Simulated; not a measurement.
# Ge2Lu2Au2, a composed functional: a self-consistent calculation at fixed positions

Program: an electronic-structure code (development build), plane waves with its own PAW datasets. The cell is strained, with displaced atoms. It was generated, and needn't be a real material.

## Input

Lengths are in Å, energies in eV and positions fractional. Keys for the starting density, mixing and convergence are left out.

```yaml
crystal:
  lattice:
    - [4.306031, -0.007585, 0.023448]
    - [-2.159584, 3.844254, -0.000136]
    - [0.038105, 0.021745, 7.10932]
  atoms:
    - { symbol: Ge, position: [0.325701, 0.703133, 0.290254] }
    - { symbol: Ge, position: [0.633497, 0.335611, 0.809652] }
    - { symbol: Lu, position: [0.970637, 0.979027, 0.985981] }
    - { symbol: Lu, position: [0.978073, 0.97988, 0.496082] }
    - { symbol: Au, position: [0.343426, 0.615949, 0.712724] }
    - { symbol: Au, position: [0.694287, 0.374583, 0.211754] }
kpoints:
  mp_grid: { grid: [5, 5, 3], shift: [0.0, 0.5, 0.5] }
magnetization:
  spin_polarized: false
scf:
  occupations: { method: cold, width: 0.0188 }
  lower_state_search: "off"
hamiltonian:
  pseudopotentials: { kind: paw }
  xc: { exchange: pbe, correlation: lyp }
basis:
  ecutwfc: 420
```

## Result

- Free energy: -64304.9023 eV per cell, -10717.4837 eV per atom (its zero depends on the PAW datasets)
- Energy extrapolated to zero smearing: -64304.9024 eV per cell
- Valence electrons: 116
- k-points at the start of the run: 38
- Spin: not polarised

Electrons near each atom are the smooth valence density's integral over a sphere (radii in Å: Ge 1.40, Lu 1.40, Au 1.40). The spheres may overlap, only waves up to 11 Å⁻¹ are summed, and the values aren't ionic charges.

| Atom | Electrons |
|---|---|
| Ge 1 | 13.26 |
| Ge 2 | 13.42 |
| Lu 3 | 22.97 |
| Lu 4 | 22.92 |
| Au 5 | 18.14 |
| Au 6 | 18.11 |

Long-wave Fourier components of the smooth valence density, as the integral over the cell of the density times exp(-iG·r), in electrons:

| h k l | d, Å | Re | Im |
|---|---|---|---|
| 0 0 1 | 7.109 | 1.52 | 0.99 |
| 0 1 0 | 3.840 | 9.36 | 5.50 |
| 1 -1 0 | 3.762 | 19.6 | -0.42 |
| 1 0 0 | 3.750 | 13.3 | 6.10 |
| 0 0 2 | 3.554 | -3.56 | 4.46 |
| 0 1 1 | 3.388 | -0.68 | -11.3 |
| 0 1 -1 | 3.370 | -1.75 | -8.48 |
| 1 0 1 | 3.334 | 4.88 | 7.95 |
| 1 -1 1 | 3.334 | -7.77 | -1.39 |
| 1 -1 -1 | 3.316 | 7.29 | -19.3 |
| 1 0 -1 | 3.300 | -6.60 | 14.5 |
| 0 1 2 | 2.617 | 50.0 | 8.43 |
| 0 1 -2 | 2.601 | 49.1 | -3.35 |
| 1 0 2 | 2.596 | 45.9 | 7.65 |

This state isn't known to be the ground state.
